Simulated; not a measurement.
# TiGaRh2, r2SCAN +U with spin-orbit coupling: a self-consistent calculation at fixed positions

Program: an electronic-structure code (development build), plane waves with its own PAW datasets. The cell is a known structure type with other elements put in, then strained and with its atoms displaced. It was generated, and needn't be a real material.

## Input

Lengths are in Å, energies in eV and positions fractional. Keys for the starting density, mixing and convergence are left out.

```yaml
crystal:
  lattice:
    - [-0.082829, 2.956032, 3.017708]
    - [2.986764, -0.084857, 3.019736]
    - [3.00549, 2.976786, -0.103583]
  atoms:
    - { symbol: Ti, position: [0.49348, 0.512676, 0.506369] }
    - { symbol: Ga, position: [0.006498, 0.99523, 0.004246] }
    - { symbol: Rh, position: [0.270647, 0.243691, 0.247281] }
    - { symbol: Rh, position: [0.758568, 0.734227, 0.753048] }
kpoints:
  mp_grid: { grid: [5, 5, 5], shift: [0.5, 0.0, 0.0] }
magnetization:
  noncollinear: true
  spin_orbit: true
scf:
  occupations: { method: methfessel_paxton, width: 0.2439 }
hamiltonian:
  pseudopotentials: { kind: paw_fr }
  xc: r2scan
  hubbard:
    projectors: all-electron-ortho-atomic
    sites: [{ species: Rh, l: d, u_eff: 6.44 }]
basis:
  ecutwfc: 500
```

## Result

- Free energy: -19103.7537 eV per cell, -4775.9384 eV per atom (its zero depends on the PAW datasets)
- Energy extrapolated to zero smearing: -19103.7539 eV per cell
- Valence electrons: 59
- k-points at the start of the run: 63
- Spin: spinor wavefunctions, with every site's spin moment under 0.01 μB

Electrons near each atom are the smooth valence density's integral over a sphere (radii in Å: Ti 1.40, Ga 1.40, Rh 1.40). The spheres may overlap, only waves up to 11 Å⁻¹ are summed, and the values aren't ionic charges.

| Atom | Electrons |
|---|---|
| Ti 1 | 11.01 |
| Ga 2 | 12.33 |
| Rh 3 | 16.67 |
| Rh 4 | 16.67 |

Eigenvalues of the Hubbard occupation matrices (spin and orbital together):

- Rh 3 4d: 0.82 0.82 0.84 0.84 0.89 0.89 0.90 0.90 0.90 0.90
- Rh 4 4d: 0.82 0.82 0.84 0.84 0.88 0.88 0.89 0.89 0.90 0.90

Long-wave Fourier components of the smooth valence density, as its integral over the cell times exp(-iG·r), in electrons:

| h k l | d, Å | Re | Im |
|---|---|---|---|
| 0 0 1 | 3.562 | 2.17 | 0.06 |
| 0 1 0 | 3.535 | 1.01 | 0.90 |
| 1 0 0 | 3.530 | 0.79 | -0.66 |
| 1 1 1 | 3.405 | 2.96 | 0.23 |
| 1 1 0 | 3.068 | -5.54 | 0.11 |
| 0 1 1 | 3.036 | -5.52 | -2.36 |
| 1 0 1 | 3.007 | -5.38 | 1.42 |
| 1 0 -1 | 2.195 | 28.0 | -1.07 |
| 0 1 -1 | 2.186 | 28.0 | 1.28 |
| 1 -1 0 | 2.160 | 27.4 | -2.31 |
| 1 2 1 | 2.122 | 26.9 | -0.19 |
| 1 1 2 | 2.113 | 26.8 | -1.42 |
| 2 1 1 | 2.111 | 26.7 | -2.42 |
| 1 1 -1 | 1.877 | 1.18 | 0.12 |

A later search on this cell and these settings reached a lower state, so the state above isn't the ground state.
